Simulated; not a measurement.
# ZnWB6Sr2, a composed functional: a self-consistent calculation at fixed positions

Program: an electronic-structure code (development build), plane waves with its own PAW datasets. The cell is a known structure type with other elements put in, at an estimated volume. It was generated, and needn't be a real material.

## Input

Lengths are in Å, energies in eV and positions fractional. Keys for the starting density, mixing and convergence are left out.

```yaml
crystal:
  lattice:
    - [0.0, 3.973332, 3.973332]
    - [3.973332, 0.0, 3.973332]
    - [3.973332, 3.973332, 0.0]
  atoms:
    - { symbol: Zn, position: [0.5, 0.5, 0.5] }
    - { symbol: W, position: [0.0, 0.0, 0.0] }
    - { symbol: B, position: [0.725, 0.275, 0.275] }
    - { symbol: B, position: [0.275, 0.725, 0.275] }
    - { symbol: B, position: [0.275, 0.725, 0.725] }
    - { symbol: B, position: [0.725, 0.275, 0.725] }
    - { symbol: B, position: [0.275, 0.275, 0.725] }
    - { symbol: B, position: [0.725, 0.725, 0.275] }
    - { symbol: Sr, position: [0.25, 0.25, 0.25] }
    - { symbol: Sr, position: [0.75, 0.75, 0.75] }
kpoints:
  mp_grid: { grid: [2, 2, 2], shift: [0, 0, 0] }
magnetization:
  spin_polarized: false
scf:
  occupations: { method: fermi_dirac }
hamiltonian:
  pseudopotentials: { kind: paw }
  xc: { exchange: pbe, correlation: pbe, exx: { coeff: 0.255 } }
basis:
  ecutwfc: 420
```

## Result

The hybrid ran on the mesh above. Its free energy and density were then corrected to a 4×4×4 mesh, by adding the change that a PBE run showed between the two meshes.

- Free energy: -21719.7167 eV per cell, -2171.9717 eV per atom (its zero depends on the PAW datasets)
- Valence electrons: 64
- k-points at the start of the run: 3
- Spin: not polarised

Electrons near each atom are the smooth valence density's integral over a sphere (radii in Å: Zn 1.40, W 1.40, B 1.15, Sr 1.40). The spheres may overlap, only waves up to 11 Å⁻¹ are summed, and the values aren't ionic charges.

| Atom | Electrons |
|---|---|
| Zn 1 | 13.87 |
| W 2 | 12.81 |
| B 3 | 2.88 |
| B 4 | 2.88 |
| B 5 | 2.88 |
| B 6 | 2.88 |
| B 7 | 2.88 |
| B 8 | 2.88 |
| Sr 9 | 8.29 |
| Sr 10 | 8.29 |

Long-wave Fourier components of the smooth valence density, as its integral over the cell times exp(-iG·r), in electrons:

| h k l | d, Å | Re | Im |
|---|---|---|---|
| 0 1 0 | 4.588 | -1.53 | 0.00 |
| 1 0 0 | 4.588 | -1.53 | 0.00 |
| 1 1 1 | 4.588 | -1.53 | 0.00 |
| 0 0 1 | 4.588 | -1.53 | 0.00 |
| 1 1 0 | 3.973 | 10.6 | 0.00 |
| 0 1 1 | 3.973 | 10.6 | 0.00 |
| 1 0 1 | 3.973 | 10.6 | 0.00 |
| 1 2 1 | 2.810 | 21.2 | 0.00 |
| 1 -1 0 | 2.810 | 21.2 | 0.00 |
| 2 1 1 | 2.810 | 21.2 | 0.00 |
| 0 1 -1 | 2.810 | 21.2 | 0.00 |
| 1 0 -1 | 2.810 | 21.2 | 0.00 |
| 1 1 2 | 2.810 | 21.2 | 0.00 |
| 0 2 1 | 2.396 | -1.85 | 0.00 |

This state isn't known to be the ground state.
